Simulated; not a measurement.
# Se4Pr2Rb2, PBE +U: a self-consistent calculation at fixed positions

Program: an electronic-structure code (development build), plane waves with its own PAW datasets. The cell matches entry 4318771 of the Crystallography Open Database, at 1.043 times its volume per atom.

## Input

Lengths are in Å, energies in eV and positions fractional. Keys for the starting density, mixing and convergence are left out.

```yaml
crystal:
  lattice:
    - [2.20717657, 1.27431433, 7.99723703]
    - [-2.20717657, 1.27431433, 7.99723703]
    - [0.0, -5.09725734, 15.99447406]
  atoms:
    - { symbol: Se, position: [0.23421, 0.23421, 0.117105] }
    - { symbol: Se, position: [0.23421, 0.23421, 0.617105] }
    - { symbol: Se, position: [0.76579, 0.76579, 0.382895] }
    - { symbol: Se, position: [0.76579, 0.76579, 0.882895] }
    - { symbol: Pr, position: [0.5, 0.5, 0.25], spin: 2.0 }
    - { symbol: Pr, position: [0.5, 0.5, 0.75], spin: -2.0 }
    - { symbol: Rb, position: [0.0, 0.0, 0.0] }
    - { symbol: Rb, position: [0.0, 0.0, 0.5] }
kpoints:
  mp_grid: { grid: [5, 5, 3], shift: [0.0, 0.0, 0.5] }
magnetization:
  spin_polarized: true
scf:
  occupations: { method: gaussian, width: 0.2959 }
hamiltonian:
  pseudopotentials: { kind: paw }
  xc: pbe
  hubbard:
    projectors: all-electron-ortho-atomic
    sites: [{ species: Pr, l: f, u_eff: 4.21 }]
basis:
  ecutwfc: 420
```

## Result

- Free energy: -42292.9643 eV per cell, -5286.6205 eV per atom (its zero depends on the PAW datasets)
- Energy extrapolated to zero smearing: -42292.9643 eV per cell
- Valence electrons: 108
- k-points at the start of the run: 24
- Spin: collinear
- Total spin moment of the cell: about 0.0 μB

Electrons near each atom are the smooth valence density's integral over a sphere (radii in Å: Se 1.40, Pr 1.40, Rb 1.40). The spheres may overlap, only waves up to 11 Å⁻¹ are summed, and the values aren't ionic charges. The spin moments are the program's own, from other spheres that don't overlap.

| Atom | Electrons | Spin moment, μB |
|---|---|---|
| Se 1 | 15.09 | -0.01 |
| Se 2 | 15.09 | 0.01 |
| Se 3 | 15.09 | -0.01 |
| Se 4 | 15.09 | 0.01 |
| Pr 5 | 10.30 | 2.00 |
| Pr 6 | 10.30 | -2.00 |
| Rb 7 | 7.47 | 0.00 |
| Rb 8 | 7.47 | 0.00 |

Long-wave Fourier components of the smooth valence density, as its integral over the cell times exp(-iG·r), in electrons:

| h k l | d, Å | Re | Im |
|---|---|---|---|
| 1 1 2 | 7.997 | -24.6 | 0.00 |
| 2 2 4 | 3.999 | -16.0 | 0.00 |
| 0 0 2 | 3.775 | 1.17 | 0.00 |
| 0 1 0 | 3.775 | 1.18 | 0.00 |
| 1 0 0 | 3.775 | 1.18 | 0.00 |
| 1 1 0 | 3.642 | -23.7 | 0.00 |
| 0 1 2 | 3.642 | -23.8 | 0.00 |
| 1 0 2 | 3.642 | -23.8 | 0.00 |
| 1 1 4 | 3.224 | 63.6 | 0.00 |
| 1 2 2 | 3.224 | 63.6 | 0.00 |
| 2 1 2 | 3.224 | 63.6 | 0.00 |
| 2 2 2 | 2.990 | 18.0 | 0.00 |
| 2 1 4 | 2.990 | 18.0 | 0.00 |
| 1 2 4 | 2.990 | 18.0 | 0.00 |

This state isn't known to be the ground state. An open f shell has many self-consistent states, and a run often ends in a higher one.
